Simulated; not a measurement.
# Pa4, r2SCAN: a self-consistent calculation at fixed positions

Program: an electronic-structure code (development build), plane waves with its own PAW datasets. The cell is a known structure type with other elements put in, at an estimated volume. It was generated, and needn't be a real material.

## Input

Lengths are in Å, energies in eV and positions fractional. Keys for the starting density, mixing and convergence are left out.

```yaml
crystal:
  lattice:
    - [1.649406, 2.856853, 0.0]
    - [-1.649406, 2.856853, 0.0]
    - [0.0, 0.0, 10.682683]
  atoms:
    - { symbol: Pa, position: [0.0, 0.0, 0.0] }
    - { symbol: Pa, position: [0.0, 0.0, 0.5] }
    - { symbol: Pa, position: [0.33333, 0.33334, 0.75] }
    - { symbol: Pa, position: [0.66666, 0.66667, 0.25] }
kpoints:
  mp_grid: { grid: [6, 6, 2], shift: [0.0, 0.0, 0.5] }
magnetization:
  spin_polarized: false
scf:
  occupations: { method: gaussian, width: 0.2956 }
  lower_state_search: "off"
hamiltonian:
  pseudopotentials: { kind: paw }
  xc: r2scan
basis:
  ecutwfc: 500
```

## Result

- Free energy: -54630.1149 eV per cell, -13657.5287 eV per atom (its zero depends on the PAW datasets)
- Energy extrapolated to zero smearing: -54629.9556 eV per cell
- Valence electrons: 52
- k-points at the start of the run: 7
- Spin: not polarised

Electrons near each atom are the smooth valence density's integral over a sphere (radii in Å: Pa 1.40). The spheres may overlap, only waves up to 11 Å⁻¹ are summed, and the values aren't ionic charges.

| Atom | Electrons |
|---|---|
| Pa 1 | 9.96 |
| Pa 2 | 9.96 |
| Pa 3 | 9.96 |
| Pa 4 | 9.96 |

Long-wave Fourier components of the smooth valence density, as its integral over the cell times exp(-iG·r), in electrons:

| h k l | d, Å | Re | Im |
|---|---|---|---|
| 0 1 0 | 2.857 | 4.24 | 0.00 |
| 1 0 0 | 2.857 | 4.24 | 0.00 |
| 1 1 0 | 2.857 | 4.24 | 0.00 |
| 0 1 1 | 2.760 | 6.79 | 0.00 |
| 0 1 -1 | 2.760 | -6.79 | 0.00 |
| 1 0 1 | 2.760 | 6.79 | 0.00 |
| 1 0 -1 | 2.760 | -6.79 | 0.00 |
| 1 1 1 | 2.760 | -6.79 | 0.00 |
| 1 1 -1 | 2.760 | 6.79 | 0.00 |
| 0 0 4 | 2.671 | 14.5 | 0.00 |
| 0 1 2 | 2.519 | 9.45 | 0.00 |
| 0 1 -2 | 2.519 | 9.45 | 0.00 |
| 1 0 2 | 2.519 | 9.45 | 0.00 |
| 1 0 -2 | 2.519 | 9.45 | 0.00 |

This state isn't known to be the ground state.
